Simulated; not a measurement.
# Li2O3Pr, PBE: a self-consistent calculation at fixed positions

Program: an electronic-structure code (development build), plane waves with its own PAW datasets. The cell is strained, with displaced atoms. It was generated, and needn't be a real material.

## Input

Lengths are in Å, energies in eV and positions fractional. Keys for the starting density, mixing and convergence are left out.

```yaml
crystal:
  lattice:
    - [-0.008998, 4.383714, -0.025989]
    - [4.732468, -2.20153, 0.027433]
    - [-0.01054, 0.020394, -3.34125]
  atoms:
    - { symbol: Li, position: [0.659838, 0.317994, 0.508519] }
    - { symbol: Li, position: [0.335834, 0.682076, 0.491982] }
    - { symbol: O, position: [0.501333, 0.006187, 0.990886] }
    - { symbol: O, position: [0.845063, 0.704516, 0.492894] }
    - { symbol: O, position: [0.145562, 0.29017, 0.504475] }
    - { symbol: Pr, position: [0.994937, 0.996227, 0.998149] }
kpoints:
  mp_grid: { grid: [5, 4, 5], shift: [0.0, 0.5, 0.0] }
magnetization:
  spin_polarized: false
scf:
  occupations: { method: gaussian, width: 0.0764 }
  lower_state_search: "off"
hamiltonian:
  pseudopotentials: { kind: paw }
  xc: pbe
total_charge: -2
basis:
  ecutwfc: 420
```

## Result

- Free energy: -9031.0192 eV per cell, -1505.1699 eV per atom (its zero depends on the PAW datasets)
- Energy extrapolated to zero smearing: -9031.0028 eV per cell
- Valence electrons: 39
- k-points at the start of the run: 50
- Spin: not polarised

Electrons near each atom are the smooth valence density's integral over a sphere (radii in Å: Li 1.40, O 0.95, Pr 1.40). The spheres may overlap, only waves up to 11 Å⁻¹ are summed, and the values aren't ionic charges.

| Atom | Electrons |
|---|---|
| Li 1 | 3.65 |
| Li 2 | 3.57 |
| O 3 | 5.81 |
| O 4 | 5.85 |
| O 5 | 5.85 |
| Pr 6 | 11.44 |

Long-wave Fourier components of the smooth valence density, as its integral over the cell times exp(-iG·r), in electrons:

| h k l | d, Å | Re | Im |
|---|---|---|---|
| 0 1 0 | 4.728 | 9.55 | -0.04 |
| 1 -1 0 | 3.983 | 6.90 | -0.04 |
| 1 0 0 | 3.971 | 6.63 | 0.44 |
| 0 0 1 | 3.341 | -2.03 | 0.28 |
| 0 1 -1 | 2.736 | 12.5 | -0.32 |
| 0 1 1 | 2.721 | 13.4 | 0.33 |
| 1 -1 1 | 2.577 | -2.82 | -0.35 |
| 1 0 1 | 2.567 | -2.44 | -0.17 |
| 1 -2 0 | 2.564 | -3.61 | -0.28 |
| 1 1 0 | 2.554 | -3.75 | 0.14 |
| 1 0 -1 | 2.546 | -2.62 | 0.27 |
| 1 -1 -1 | 2.543 | -2.68 | 0.11 |
| 0 2 0 | 2.364 | -0.95 | -0.33 |
| 2 -1 0 | 2.192 | 16.7 | 0.58 |

This state isn't known to be the ground state.
